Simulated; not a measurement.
# Zr2Se2Ge2, PBE: a self-consistent calculation at fixed positions

Program: an electronic-structure code (development build), plane waves with its own PAW datasets. The cell is disordered. It was generated, and needn't be a real material.

## Input

Lengths are in Å, energies in eV and positions fractional. Keys for the starting density, mixing and convergence are left out.

```yaml
crystal:
  lattice:
    - [4.463066, -0.141198, -0.629673]
    - [0.92775, 5.560053, 0.02144]
    - [-0.931966, -0.024993, 5.026987]
  atoms:
    - { symbol: Zr, position: [0.398281, 0.303869, 0.176335] }
    - { symbol: Zr, position: [0.764694, 0.006656, 0.733116] }
    - { symbol: Se, position: [0.276399, 0.741887, 0.442659] }
    - { symbol: Se, position: [0.001315, 0.407704, 0.509069] }
    - { symbol: Ge, position: [0.691286, 0.501485, 0.829387] }
    - { symbol: Ge, position: [0.392231, 0.819819, 0.013564] }
kpoints:
  mp_grid: { grid: [4, 3, 4], shift: [0.0, 0.5, 0.5] }
magnetization:
  spin_polarized: false
scf:
  occupations: { method: fermi_dirac }
  lower_state_search: "off"
hamiltonian:
  pseudopotentials: { kind: paw }
  xc: pbe
basis:
  ecutwfc: 420
```

## Result

- Free energy: -27896.0626 eV per cell, -4649.3438 eV per atom (its zero depends on the PAW datasets)
- Energy extrapolated to zero smearing: -27895.9952 eV per cell
- Valence electrons: 84
- k-points at the start of the run: 24
- Spin: not polarised

Electrons near each atom are the smooth valence density's integral over a sphere (radii in Å: Zr 1.40, Se 1.40, Ge 1.40). The spheres may overlap, only waves up to 11 Å⁻¹ are summed, and the values aren't ionic charges.

| Atom | Electrons |
|---|---|
| Zr 1 | 9.96 |
| Zr 2 | 9.95 |
| Se 3 | 15.23 |
| Se 4 | 15.19 |
| Ge 5 | 13.18 |
| Ge 6 | 13.15 |

Long-wave Fourier components of the smooth valence density, as its integral over the cell times exp(-iG·r), in electrons:

| h k l | d, Å | Re | Im |
|---|---|---|---|
| 0 1 0 | 5.588 | -13.2 | 8.23 |
| 0 0 1 | 4.848 | -5.62 | 6.26 |
| 1 0 0 | 4.241 | -7.91 | -6.07 |
| 1 0 -1 | 3.852 | 1.64 | 2.03 |
| 0 1 1 | 3.683 | 7.95 | 1.27 |
| 0 1 -1 | 3.641 | 8.67 | 3.01 |
| 1 1 0 | 3.608 | 6.94 | -14.3 |
| 1 1 -1 | 3.344 | -4.44 | -5.77 |
| 1 -1 0 | 3.187 | -20.2 | 6.47 |
| 1 -1 -1 | 3.023 | 14.3 | -13.4 |
| 0 2 0 | 2.794 | -1.68 | 18.3 |
| 1 0 1 | 2.785 | -39.2 | 9.21 |
| 1 1 1 | 2.588 | 7.80 | -3.99 |
| 1 2 0 | 2.484 | 15.3 | 28.7 |

This state isn't known to be the ground state.
